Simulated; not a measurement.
# SnS2Gd, PBE: a self-consistent calculation at fixed positions

Program: an electronic-structure code (development build), plane waves with its own PAW datasets. The system is an isolated atom, molecule or cluster in a periodic box.

## Input

Lengths are in Å, energies in eV and positions fractional. Keys for the starting density, mixing and convergence are left out.

```yaml
crystal:
  lattice:
    - [12.255429, 0.0, 0.0]
    - [0.0, 14.013353, 0.0]
    - [0.0, 0.0, 13.982105]
  atoms:
    - { symbol: Sn, position: [0.503977485, 0.537757961, 0.369330089] }
    - { symbol: S, position: [0.421365279, 0.525087003, 0.525871044] }
    - { symbol: S, position: [0.548228178, 0.368506532, 0.408951989] }
    - { symbol: Gd, position: [0.578634721, 0.631493468, 0.630669911] }
kpoints:
  mp_grid: { grid: [1, 1, 1], shift: [0.0, 0.0, 0.0] }
magnetization:
  spin_polarized: false
scf:
  occupations: { method: fermi_dirac, width: 0.0717 }
  lower_state_search: "off"
hamiltonian:
  pseudopotentials: { kind: paw }
  xc: pbe
basis:
  ecutwfc: 420
```

## Result

- Free energy: -17151.1329 eV per cell, -4287.7832 eV per atom (its zero depends on the PAW datasets)
- Energy extrapolated to zero smearing: -17150.7729 eV per cell
- Valence electrons: 44
- k-points at the start of the run: 1
- Spin: not polarised

Electrons near each atom are the smooth valence density's integral over a sphere (radii in Å: Sn 1.40, S 1.32, Gd 1.40). The spheres may overlap, only waves up to 11 Å⁻¹ are summed, and the values aren't ionic charges.

| Atom | Electrons |
|---|---|
| Sn 1 | 12.18 |
| S 2 | 5.21 |
| S 3 | 5.06 |
| Gd 4 | 15.79 |

Long-wave Fourier components of the smooth valence density, as its integral over the cell times exp(-iG·r), in electrons:

| h k l | d, Å | Re | Im |
|---|---|---|---|
| 0 1 0 | 14.013 | -34.6 | 12.1 |
| 0 0 1 | 13.982 | -31.8 | 0.17 |
| 1 0 0 | 12.255 | -39.1 | 7.19 |
| 0 1 1 | 9.898 | 16.2 | -5.31 |
| 0 1 -1 | 9.898 | 34.3 | -9.94 |
| 1 1 0 | 9.225 | 27.0 | -14.4 |
| 1 -1 0 | 9.225 | 35.0 | 6.33 |
| 1 0 1 | 9.216 | 24.3 | -3.03 |
| 1 0 -1 | 9.216 | 32.2 | -5.34 |
| 1 1 1 | 7.700 | -10.3 | 0.89 |
| 1 1 -1 | 7.700 | -30.1 | 16.3 |
| 1 -1 1 | 7.700 | -30.0 | -3.04 |
| 1 -1 -1 | 7.700 | -19.7 | -5.90 |
| 0 2 0 | 7.007 | 14.2 | -17.5 |

A later search on this cell and these settings reached a state 3.4 meV per atom lower, so the state above isn't the ground state.
